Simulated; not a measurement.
# O6W2, CAM-B3LYP: a self-consistent calculation at fixed positions

Program: an electronic-structure code (development build), plane waves with its own PAW datasets. The cell is strained, with displaced atoms. It was generated, and needn't be a real material.

## Input

Lengths are in Å, energies in eV and positions fractional. Keys for the starting density, mixing and convergence are left out.

```yaml
crystal:
  lattice:
    - [5.44845766, 0.01501305, -0.02090406]
    - [0.01501305, 5.42379757, -2.804e-05]
    - [-0.01408523, -1.889e-05, 3.66703307]
  atoms:
    - { symbol: O, position: [0.26777714, 0.25064469, 0.48934767] }
    - { symbol: O, position: [0.73748394, 0.75870599, 0.54253118] }
    - { symbol: W, position: [0.24608534, 0.24424847, 0.93977465] }
    - { symbol: W, position: [0.74130778, 0.76522032, 0.04690393] }
    - { symbol: O, position: [0.01164598, 0.00825166, 0.98969304] }
    - { symbol: O, position: [0.50043087, 0.99457917, 0.0025808] }
    - { symbol: O, position: [0.47897976, 0.50000044, 0.97927439] }
    - { symbol: O, position: [0.00040506, 0.53303948, 0.00390807] }
kpoints:
  mp_grid: { grid: [2, 2, 4], shift: [0, 0, 0] }
magnetization:
  spin_polarized: false
scf:
  occupations: { method: fermi_dirac }
hamiltonian:
  pseudopotentials: { kind: paw }
  xc: cam_b3lyp
basis:
  ecutwfc: 420
```

## Result

The hybrid ran on the mesh above. Its free energy and density were then corrected to a 4×4×5 mesh, by adding the change that a BLYP run showed between the two meshes.

- Free energy: -24239.6212 eV per cell, -3029.9527 eV per atom (its zero depends on the PAW datasets)
- Valence electrons: 64
- k-points at the start of the run: 12
- Spin: not polarised

Electrons near each atom are the smooth valence density's integral over a sphere (radii in Å: O 0.95, W 1.40). The spheres may overlap, only waves up to 11 Å⁻¹ are summed, and the values aren't ionic charges.

| Atom | Electrons |
|---|---|
| O 1 | 6.04 |
| O 2 | 5.96 |
| W 3 | 13.86 |
| W 4 | 13.54 |
| O 5 | 5.86 |
| O 6 | 5.90 |
| O 7 | 5.80 |
| O 8 | 5.78 |

Long-wave Fourier components of the smooth valence density, as its integral over the cell times exp(-iG·r), in electrons:

| h k l | d, Å | Re | Im |
|---|---|---|---|
| 1 0 0 | 5.448 | -1.35 | -1.14 |
| 0 1 0 | 5.424 | 1.70 | 1.04 |
| 1 1 0 | 3.854 | -27.5 | 1.24 |
| 1 -1 0 | 3.833 | 27.4 | 1.02 |
| 0 0 1 | 3.667 | 26.0 | 2.48 |
| 1 0 -1 | 3.053 | -2.65 | -0.41 |
| 0 1 1 | 3.038 | 4.02 | 0.83 |
| 0 1 -1 | 3.038 | -2.49 | 1.41 |
| 1 0 1 | 3.031 | 4.00 | -0.85 |
| 2 0 0 | 2.724 | -4.04 | -0.28 |
| 0 2 0 | 2.712 | -4.25 | -0.64 |
| 1 1 -1 | 2.664 | -3.56 | 0.63 |
| 1 -1 -1 | 2.657 | 3.23 | -1.89 |
| 1 1 1 | 2.650 | -3.04 | -0.11 |

This state isn't known to be the ground state.
